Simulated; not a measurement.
# TiGaCo2, HSE06: a self-consistent calculation at fixed positions

Program: an electronic-structure code (development build), plane waves with its own PAW datasets. The cell matches entry 1524094 of the Crystallography Open Database, at 1.043 times its volume per atom.

## Input

Lengths are in Å, energies in eV and positions fractional. Keys for the starting density, mixing and convergence are left out.

```yaml
crystal:
  lattice:
    - [0.0, 2.963663, 2.963663]
    - [2.963663, 0.0, 2.963663]
    - [2.963663, 2.963663, 0.0]
  atoms:
    - { symbol: Ti, position: [0.5, 0.5, 0.5], spin: 1.0 }
    - { symbol: Ga, position: [0.0, 0.0, 0.0], spin: 0.0 }
    - { symbol: Co, position: [0.25, 0.25, 0.25], spin: -3.0 }
    - { symbol: Co, position: [0.75, 0.75, 0.75], spin: 3.0 }
kpoints:
  mp_grid: { grid: [5, 5, 5], shift: [0, 0, 0] }
magnetization:
  spin_polarized: true
scf:
  occupations: { method: fermi_dirac, width: 0.0322 }
hamiltonian:
  pseudopotentials: { kind: paw }
  xc: hse06
basis:
  ecutwfc: 420
```

## Result

- Free energy: -16532.6728 eV per cell, -4133.1682 eV per atom (its zero depends on the PAW datasets)
- Energy extrapolated to zero smearing: -16532.6689 eV per cell
- Valence electrons: 59
- k-points at the start of the run: 10
- Spin: collinear
- Total spin moment of the cell: about 0.1 μB

Electrons near each atom are the smooth valence density's integral over a sphere (radii in Å: Ti 1.40, Ga 1.40, Co 1.39). The spheres may overlap, only waves up to 11 Å⁻¹ are summed, and the values aren't ionic charges. The spin moments are the program's own, from other spheres that don't overlap.

| Atom | Electrons | Spin moment, μB |
|---|---|---|
| Ti 1 | 11.18 | 0.08 |
| Ga 2 | 12.64 | 0.00 |
| Co 3 | 16.89 | -1.72 |
| Co 4 | 16.89 | 1.75 |

Long-wave Fourier components of the smooth valence density, as its integral over the cell times exp(-iG·r), in electrons:

| h k l | d, Å | Re | Im |
|---|---|---|---|
| 0 0 1 | 3.422 | 1.74 | 0.00 |
| 0 1 0 | 3.422 | 1.74 | 0.00 |
| 1 0 0 | 3.422 | 1.74 | 0.00 |
| 1 1 1 | 3.422 | 1.74 | 0.00 |
| 0 1 1 | 2.964 | -8.83 | 0.00 |
| 1 0 1 | 2.964 | -8.83 | 0.00 |
| 1 1 0 | 2.964 | -8.83 | 0.00 |
| 0 1 -1 | 2.096 | 32.1 | 0.00 |
| 1 0 -1 | 2.096 | 32.1 | 0.00 |
| 1 1 2 | 2.096 | 32.1 | 0.00 |
| 1 2 1 | 2.096 | 32.1 | 0.00 |
| 1 -1 0 | 2.096 | 32.1 | 0.00 |
| 2 1 1 | 2.096 | 32.1 | 0.00 |
| 0 2 1 | 1.787 | 2.26 | 0.00 |

This state isn't known to be the ground state.
